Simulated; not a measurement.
# Zn2CaTe2, r2SCAN: a self-consistent calculation at fixed positions

Program: an electronic-structure code (development build), plane waves with its own PAW datasets. The cell is a known structure type with other elements put in, at an estimated volume. It was generated, and needn't be a real material.

## Input

Lengths are in Å, energies in eV and positions fractional. Keys for the starting density, mixing and convergence are left out.

```yaml
crystal:
  lattice:
    - [4.635488, 0.0, 0.0]
    - [-2.317744, 4.014452, 0.0]
    - [0.0, 0.0, 7.790877]
  atoms:
    - { symbol: Zn, position: [0.3333, 0.6667, 0.6307] }
    - { symbol: Zn, position: [0.6667, 0.3333, 0.3693] }
    - { symbol: Ca, position: [0.0, 0.0, 0.0] }
    - { symbol: Te, position: [0.3333, 0.6667, 0.2571] }
    - { symbol: Te, position: [0.6667, 0.3333, 0.7429] }
kpoints:
  mp_grid: { grid: [5, 5, 3], shift: [0.0, 0.0, 0.5] }
magnetization:
  spin_polarized: false
scf:
  occupations: { method: fermi_dirac }
  lower_state_search: "off"
hamiltonian:
  pseudopotentials: { kind: paw }
  xc: r2scan
basis:
  ecutwfc: 500
```

## Result

- Free energy: -22464.8041 eV per cell, -4492.9608 eV per atom (its zero depends on the PAW datasets)
- Energy extrapolated to zero smearing: -22464.7528 eV per cell
- Valence electrons: 66
- k-points at the start of the run: 24
- Spin: not polarised

Electrons near each atom are the smooth valence density's integral over a sphere (radii in Å: Zn 1.40, Ca 1.40, Te 1.40). The spheres may overlap, only waves up to 11 Å⁻¹ are summed, and the values aren't ionic charges.

| Atom | Electrons |
|---|---|
| Zn 1 | 11.05 |
| Zn 2 | 11.05 |
| Ca 3 | 8.30 |
| Te 4 | 14.14 |
| Te 5 | 14.14 |

Long-wave Fourier components of the smooth valence density, as its integral over the cell times exp(-iG·r), in electrons:

| h k l | d, Å | Re | Im |
|---|---|---|---|
| 0 0 1 | 7.791 | -7.82 | 0.00 |
| 0 1 0 | 4.014 | -14.5 | 0.00 |
| 1 0 0 | 4.014 | -14.5 | 0.00 |
| 1 -1 0 | 4.014 | -14.5 | 0.00 |
| 0 0 2 | 3.895 | -17.5 | 0.00 |
| 0 1 1 | 3.569 | 20.0 | 0.00 |
| 0 1 -1 | 3.569 | 6.02 | 0.00 |
| 1 0 1 | 3.569 | 6.02 | 0.00 |
| 1 0 -1 | 3.569 | 20.0 | 0.00 |
| 1 -1 1 | 3.569 | 20.0 | 0.00 |
| 1 -1 -1 | 3.569 | 6.03 | 0.00 |
| 0 1 2 | 2.796 | 27.3 | 0.00 |
| 0 1 -2 | 2.796 | 1.87 | 0.00 |
| 1 0 2 | 2.796 | 1.87 | 0.00 |

This state isn't known to be the ground state.
